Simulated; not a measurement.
# Pt2Hg2As2S6, r2SCAN: a self-consistent calculation at fixed positions

Program: an electronic-structure code (development build), plane waves with its own PAW datasets. The cell is a known structure type with other elements put in, then strained and with its atoms displaced. It was generated, and needn't be a real material.

## Input

Lengths are in Å, energies in eV and positions fractional. Keys for the starting density, mixing and convergence are left out.

```yaml
crystal:
  lattice:
    - [-7.631449, 0.017158, 0.079191]
    - [-1.412036, -5.556209, 2.850773]
    - [-1.437079, 5.611693, 2.943144]
  atoms:
    - { symbol: Pt, position: [0.756682, 0.995287, 0.041724] }
    - { symbol: Pt, position: [0.288649, 0.996104, 0.946591] }
    - { symbol: Hg, position: [0.198206, 0.682772, 0.331905] }
    - { symbol: Hg, position: [0.721391, 0.336937, 0.715479] }
    - { symbol: As, position: [0.690725, 0.696989, 0.372598] }
    - { symbol: As, position: [0.219172, 0.360725, 0.662211] }
    - { symbol: S, position: [0.568534, 0.451916, 0.457589] }
    - { symbol: S, position: [0.096562, 0.461014, 0.447119] }
    - { symbol: S, position: [0.024944, 0.178595, 0.741719] }
    - { symbol: S, position: [0.533011, 0.734448, 0.189199] }
    - { symbol: S, position: [0.573276, 0.029768, 0.766689] }
    - { symbol: S, position: [0.06829, 0.758418, 0.031239] }
kpoints:
  mp_grid: { grid: [3, 4, 4], shift: [0.0, 0.0, 0.0] }
magnetization:
  spin_polarized: false
scf:
  occupations: { method: fermi_dirac }
  lower_state_search: "off"
hamiltonian:
  pseudopotentials: { kind: paw }
  xc: r2scan
basis:
  ecutwfc: 500
```

## Result

- Free energy: -67889.8588 eV per cell, -5657.4882 eV per atom (its zero depends on the PAW datasets)
- Energy extrapolated to zero smearing: -67889.7907 eV per cell
- Valence electrons: 142
- k-points at the start of the run: 26
- Spin: not polarised

Electrons near each atom are the smooth valence density's integral over a sphere (radii in Å: Pt 1.40, Hg 1.40, As 1.40, S 1.32). The spheres may overlap, only waves up to 11 Å⁻¹ are summed, and the values aren't ionic charges.

| Atom | Electrons |
|---|---|
| Pt 1 | 16.80 |
| Pt 2 | 16.79 |
| Hg 3 | 18.85 |
| Hg 4 | 18.67 |
| As 5 | 14.83 |
| As 6 | 14.45 |
| S 7 | 5.38 |
| S 8 | 5.76 |
| S 9 | 5.45 |
| S 10 | 5.74 |
| S 11 | 5.60 |
| S 12 | 5.43 |

Long-wave Fourier components of the smooth valence density, as its integral over the cell times exp(-iG·r), in electrons:

| h k l | d, Å | Re | Im |
|---|---|---|---|
| 1 0 0 | 6.813 | -3.31 | 0.09 |
| 0 1 -1 | 5.583 | -3.61 | -2.33 |
| 1 0 1 | 5.249 | -3.83 | 2.80 |
| 1 1 0 | 5.188 | 3.48 | 2.44 |
| 0 0 1 | 5.157 | -0.96 | 5.73 |
| 0 1 0 | 5.087 | -0.36 | 5.62 |
| 1 1 -1 | 4.326 | -9.72 | 1.37 |
| 1 -1 1 | 4.311 | 4.12 | -9.20 |
| 2 0 1 | 3.579 | -8.80 | 15.9 |
| 2 1 0 | 3.564 | 5.35 | 22.0 |
| 1 0 -1 | 3.492 | 1.34 | 2.51 |
| 1 -1 0 | 3.466 | -10.1 | 5.17 |
| 2 0 0 | 3.407 | -51.4 | -29.9 |
| 1 1 1 | 3.226 | 10.5 | -0.22 |

This state isn't known to be the ground state.
